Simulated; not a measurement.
# Na7O2Tl3, PBEsol: a self-consistent calculation at fixed positions

Program: an electronic-structure code (development build), plane waves with its own PAW datasets. The cell is a known structure type with other elements put in, then strained and with its atoms displaced. It was generated, and needn't be a real material.

## Input

Lengths are in Å, energies in eV and positions fractional. Keys for the starting density, mixing and convergence are left out.

```yaml
crystal:
  lattice:
    - [4.832437, -0.016396, -0.005865]
    - [2.457644, -12.206113, 0.025432]
    - [0.005841, 0.011181, -4.830866]
  atoms:
    - { symbol: Na, position: [0.044103, 0.992228, 0.996594] }
    - { symbol: O, position: [0.131368, 0.788497, 0.001898] }
    - { symbol: O, position: [0.949647, 0.199425, 0.98659] }
    - { symbol: Na, position: [0.385282, 0.222297, 0.025524] }
    - { symbol: Na, position: [0.589541, 0.781388, 0.997248] }
    - { symbol: Na, position: [0.209906, 0.603842, 0.02297] }
    - { symbol: Na, position: [0.812126, 0.390421, 0.029521] }
    - { symbol: Tl, position: [0.277692, 0.430651, 0.478034] }
    - { symbol: Tl, position: [0.719536, 0.591345, 0.480129] }
    - { symbol: Tl, position: [0.45247, 0.008144, 0.45565] }
    - { symbol: Na, position: [0.128112, 0.799022, 0.523359] }
    - { symbol: Na, position: [0.878342, 0.215525, 0.506443] }
kpoints:
  mp_grid: { grid: [4, 2, 4], shift: [0.5, 0.0, 0.5] }
magnetization:
  spin_polarized: false
scf:
  occupations: { method: fermi_dirac }
  lower_state_search: "off"
hamiltonian:
  pseudopotentials: { kind: paw }
  xc: pbesol
basis:
  ecutwfc: 420
```

## Result

- Free energy: -45340.6390 eV per cell, -3778.3866 eV per atom (its zero depends on the PAW datasets)
- Energy extrapolated to zero smearing: -45340.5212 eV per cell
- Valence electrons: 114
- k-points at the start of the run: 16
- Spin: not polarised

Electrons near each atom are the smooth valence density's integral over a sphere (radii in Å: Na 1.40, O 0.95, Tl 1.40). The spheres may overlap, only waves up to 11 Å⁻¹ are summed, and the values aren't ionic charges.

| Atom | Electrons |
|---|---|
| Na 1 | 8.30 |
| O 2 | 5.49 |
| O 3 | 5.47 |
| Na 4 | 8.36 |
| Na 5 | 8.36 |
| Na 6 | 8.38 |
| Na 7 | 8.33 |
| Tl 8 | 11.30 |
| Tl 9 | 11.29 |
| Tl 10 | 11.21 |
| Na 11 | 8.32 |
| Na 12 | 8.30 |

Long-wave Fourier components of the smooth valence density, as its integral over the cell times exp(-iG·r), in electrons:

| h k l | d, Å | Re | Im |
|---|---|---|---|
| 0 1 0 | 12.198 | -3.23 | 0.93 |
| 0 2 0 | 6.099 | -4.82 | -0.93 |
| 0 0 1 | 4.831 | 4.97 | -6.98 |
| 1 1 0 | 4.746 | 7.37 | -7.49 |
| 1 0 0 | 4.734 | 7.15 | -8.98 |
| 0 1 -1 | 4.499 | 7.17 | -2.11 |
| 0 1 1 | 4.484 | 3.45 | 2.01 |
| 1 2 0 | 4.167 | -1.44 | -2.71 |
| 1 -1 0 | 4.142 | -6.22 | -2.18 |
| 0 3 0 | 4.066 | -4.63 | 1.01 |
| 0 2 -1 | 3.795 | -15.8 | 5.82 |
| 0 2 1 | 3.778 | -17.1 | -2.93 |
| 1 3 0 | 3.445 | -12.5 | 4.92 |
| 1 -2 0 | 3.422 | -10.7 | -5.55 |

This state isn't known to be the ground state.
